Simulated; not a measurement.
# Rb2Tl6S4, a composed functional: a self-consistent calculation at fixed positions

Program: an electronic-structure code (development build), plane waves with its own PAW datasets. The cell is a known structure type with other elements put in, then strained and with its atoms displaced. It was generated, and needn't be a real material.

## Input

Lengths are in Å, energies in eV and positions fractional. Keys for the starting density, mixing and convergence are left out.

```yaml
crystal:
  lattice:
    - [-0.085078, 4.427477, -0.078349]
    - [8.25206, -2.37363, -0.079515]
    - [3.631459, 0.08561, -8.098976]
  atoms:
    - { symbol: Rb, position: [0.143732, 0.285085, 0.955832] }
    - { symbol: Rb, position: [0.845838, 0.72587, 0.052956] }
    - { symbol: Tl, position: [0.6126, 0.188457, 0.368261] }
    - { symbol: Tl, position: [0.41561, 0.809712, 0.648694] }
    - { symbol: Tl, position: [0.698796, 0.373381, 0.565114] }
    - { symbol: Tl, position: [0.324782, 0.630516, 0.41737] }
    - { symbol: Tl, position: [0.066254, 0.12494, 0.610754] }
    - { symbol: Tl, position: [0.939235, 0.891727, 0.413327] }
    - { symbol: S, position: [0.481409, 0.949568, 0.242584] }
    - { symbol: S, position: [0.526514, 0.063321, 0.727491] }
    - { symbol: S, position: [0.150106, 0.394335, 0.339321] }
    - { symbol: S, position: [0.839712, 0.611202, 0.686977] }
kpoints:
  mp_grid: { grid: [4, 3, 3], shift: [0.0, 0.5, 0.5] }
magnetization:
  spin_polarized: false
scf:
  occupations: { method: fermi_dirac }
  lower_state_search: "off"
hamiltonian:
  pseudopotentials: { kind: paw }
  xc: { exchange: { rpbe: 0.68, slater: 0.32 }, correlation: lda }
basis:
  ecutwfc: 420
```

## Result

- Free energy: -78696.2477 eV per cell, -6558.0206 eV per atom (its zero depends on the PAW datasets)
- Energy extrapolated to zero smearing: -78696.1804 eV per cell
- Valence electrons: 120
- k-points at the start of the run: 19
- Spin: not polarised

Electrons near each atom are the smooth valence density's integral over a sphere (radii in Å: Rb 1.40, Tl 1.40, S 1.32). The spheres may overlap, only waves up to 11 Å⁻¹ are summed, and the values aren't ionic charges.

| Atom | Electrons |
|---|---|
| Rb 1 | 7.46 |
| Rb 2 | 7.46 |
| Tl 3 | 11.62 |
| Tl 4 | 11.60 |
| Tl 5 | 11.72 |
| Tl 6 | 11.70 |
| Tl 7 | 11.77 |
| Tl 8 | 11.60 |
| S 9 | 5.54 |
| S 10 | 5.81 |
| S 11 | 5.69 |
| S 12 | 5.48 |

Long-wave Fourier components of the smooth valence density, as its integral over the cell times exp(-iG·r), in electrons:

| h k l | d, Å | Re | Im |
|---|---|---|---|
| 0 0 1 | 8.041 | -45.6 | 1.04 |
| 0 1 0 | 7.435 | 8.66 | -0.80 |
| 0 1 1 | 7.179 | -2.26 | 2.74 |
| 0 1 -1 | 4.579 | -5.32 | 0.77 |
| 0 1 2 | 4.401 | -5.10 | -5.05 |
| 1 -1 0 | 4.299 | -4.79 | 2.97 |
| 1 0 0 | 4.181 | -1.80 | 2.13 |
| 0 2 1 | 4.099 | -0.11 | -1.32 |
| 0 0 2 | 4.021 | 9.98 | -0.55 |
| 1 0 1 | 3.970 | 6.99 | -1.11 |
| 1 -1 -1 | 3.934 | 6.81 | -1.65 |
| 0 2 0 | 3.718 | -13.7 | -0.14 |
| 1 -1 1 | 3.663 | 10.9 | 0.44 |
| 0 2 2 | 3.590 | -10.1 | 5.43 |

This state isn't known to be the ground state.
